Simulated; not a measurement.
# F6TiRb2K, a composed functional: a self-consistent calculation at fixed positions

Program: an electronic-structure code (development build), plane waves with its own PAW datasets. The cell is strained, with displaced atoms. It was generated, and needn't be a real material.

## Input

Lengths are in Å, energies in eV and positions fractional. Keys for the starting density, mixing and convergence are left out.

```yaml
crystal:
  lattice:
    - [-0.037513, 4.369612, 4.225666]
    - [4.258296, 0.000869, 4.187285]
    - [4.409285, 4.482219, -0.15012]
  atoms:
    - { symbol: F, position: [0.79333, 0.214685, 0.216797] }
    - { symbol: F, position: [0.222497, 0.764288, 0.221361] }
    - { symbol: F, position: [0.230002, 0.771136, 0.780085] }
    - { symbol: F, position: [0.805004, 0.227134, 0.768499] }
    - { symbol: F, position: [0.232065, 0.205776, 0.775447] }
    - { symbol: F, position: [0.773888, 0.788765, 0.221115] }
    - { symbol: Ti, position: [0.004033, 0.011809, 0.987494] }
    - { symbol: Rb, position: [0.249328, 0.259595, 0.235826] }
    - { symbol: Rb, position: [0.759574, 0.753836, 0.740688] }
    - { symbol: K, position: [0.505845, 0.499279, 0.506735] }
kpoints:
  mp_grid: { grid: [2, 2, 2], shift: [0, 0, 0] }
magnetization:
  spin_polarized: false
scf:
  occupations: { method: fermi_dirac }
hamiltonian:
  pseudopotentials: { kind: paw }
  xc: { exchange: pbesol, correlation: pbesol, exx: { coeff: 0.159 } }
basis:
  ecutwfc: 420
```

## Result

The hybrid ran on the mesh above. Its free energy and density were then corrected to a 4×4×4 mesh, by adding the change that a PBEsol run showed between the two meshes.

- Free energy: -15278.5354 eV per cell, -1527.8535 eV per atom (its zero depends on the PAW datasets)
- Valence electrons: 81
- k-points at the start of the run: 8
- Spin: not polarised

Electrons near each atom are the smooth valence density's integral over a sphere (radii in Å: F 0.96, Ti 1.40, Rb 1.40, K 1.40). The spheres may overlap, only waves up to 11 Å⁻¹ are summed, and the values aren't ionic charges.

| Atom | Electrons |
|---|---|
| F 1 | 6.77 |
| F 2 | 6.74 |
| F 3 | 6.76 |
| F 4 | 6.78 |
| F 5 | 6.79 |
| F 6 | 6.76 |
| Ti 7 | 12.36 |
| Rb 8 | 7.45 |
| Rb 9 | 7.45 |
| K 10 | 7.98 |

Long-wave Fourier components of the smooth valence density, as the integral over the cell of the density times exp(-iG·r), in electrons:

| h k l | d, Å | Re | Im |
|---|---|---|---|
| 0 0 1 | 5.185 | 9.51 | 1.11 |
| 1 0 0 | 5.012 | 10.6 | -0.53 |
| 0 1 0 | 4.950 | 9.43 | -0.44 |
| 1 1 1 | 4.949 | 11.0 | 0.21 |
| 1 0 1 | 4.423 | 17.4 | -0.88 |
| 0 1 1 | 4.348 | 17.2 | -0.12 |
| 1 1 0 | 4.277 | 17.2 | -1.36 |
| 1 1 2 | 3.140 | 11.9 | 0.77 |
| 1 0 -1 | 3.117 | 11.4 | -1.78 |
| 0 1 -1 | 3.114 | 11.4 | -1.51 |
| 1 -1 0 | 3.063 | 11.4 | 2.27 |
| 2 1 1 | 3.038 | 12.0 | -0.96 |
| 1 2 1 | 2.986 | 11.2 | -1.88 |
| 1 0 2 | 2.704 | 0.30 | 1.42 |

This state isn't known to be the ground state.
